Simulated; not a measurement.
# ZrSi2Cd2, a composed functional: a self-consistent calculation at fixed positions

Program: an electronic-structure code (development build), plane waves with its own PAW datasets. The cell is a known structure type with other elements put in, at an estimated volume, with no exact symmetry. It was generated, and needn't be a real material.

## Input

Lengths are in Å, energies in eV and positions fractional. Keys for the starting density, mixing and convergence are left out.

```yaml
crystal:
  lattice:
    - [-0.05524596, 4.20740095, 0.02834717]
    - [4.11839118, -0.05524596, 0.05635354]
    - [1.95804448, 2.03909166, -5.43016814]
  atoms:
    - { symbol: Zr, position: [0.025298, 0.023454, 0.0053] }
    - { symbol: Si, position: [0.395706, 0.410477, 0.228817] }
    - { symbol: Si, position: [0.62465, 0.545845, 0.778997] }
    - { symbol: Cd, position: [0.753698, 0.24096, 0.475516] }
    - { symbol: Cd, position: [0.145457, 0.827326, 0.475304] }
kpoints:
  mp_grid: { grid: [5, 5, 4], shift: [0.0, 0.0, 0.0] }
magnetization:
  spin_polarized: false
scf:
  occupations: { method: tetrahedron }
  lower_state_search: "off"
hamiltonian:
  pseudopotentials: { kind: paw }
  xc: { exchange: { pbe: 0.82, b88: 0.18 }, correlation: lda }
basis:
  ecutwfc: 420
```

## Result

- Free energy: -22153.0664 eV per cell, -4430.6133 eV per atom (its zero depends on the PAW datasets)
- Valence electrons: 60
- k-points at the start of the run: 51
- Spin: not polarised

Electrons near each atom are the smooth valence density's integral over a sphere (radii in Å: Zr 1.40, Si 1.40, Cd 1.40). The spheres may overlap, only waves up to 11 Å⁻¹ are summed, and the values aren't ionic charges.

| Atom | Electrons |
|---|---|
| Zr 1 | 9.90 |
| Si 2 | 3.64 |
| Si 3 | 3.56 |
| Cd 4 | 19.24 |
| Cd 5 | 19.28 |

Long-wave Fourier components of the smooth valence density, as its integral over the cell times exp(-iG·r), in electrons:

| h k l | d, Å | Re | Im |
|---|---|---|---|
| 0 0 1 | 5.471 | -24.3 | -5.71 |
| 1 0 0 | 3.945 | 14.5 | 2.22 |
| 1 0 1 | 3.908 | -4.79 | -5.98 |
| 0 1 0 | 3.888 | 12.1 | -3.42 |
| 0 1 1 | 3.818 | -2.95 | -1.15 |
| 1 -1 0 | 2.982 | -11.0 | -11.6 |
| 1 1 1 | 2.903 | -18.2 | -8.55 |
| 1 0 -1 | 2.775 | -2.13 | -2.09 |
| 0 1 -1 | 2.768 | -0.67 | 1.97 |
| 1 0 2 | 2.736 | 12.8 | 3.69 |
| 0 0 2 | 2.735 | 27.5 | 7.42 |
| 0 1 2 | 2.693 | 12.8 | -0.42 |
| 1 -1 1 | 2.629 | 21.0 | 12.3 |
| 1 -1 -1 | 2.607 | 23.2 | 7.49 |

This state isn't known to be the ground state.
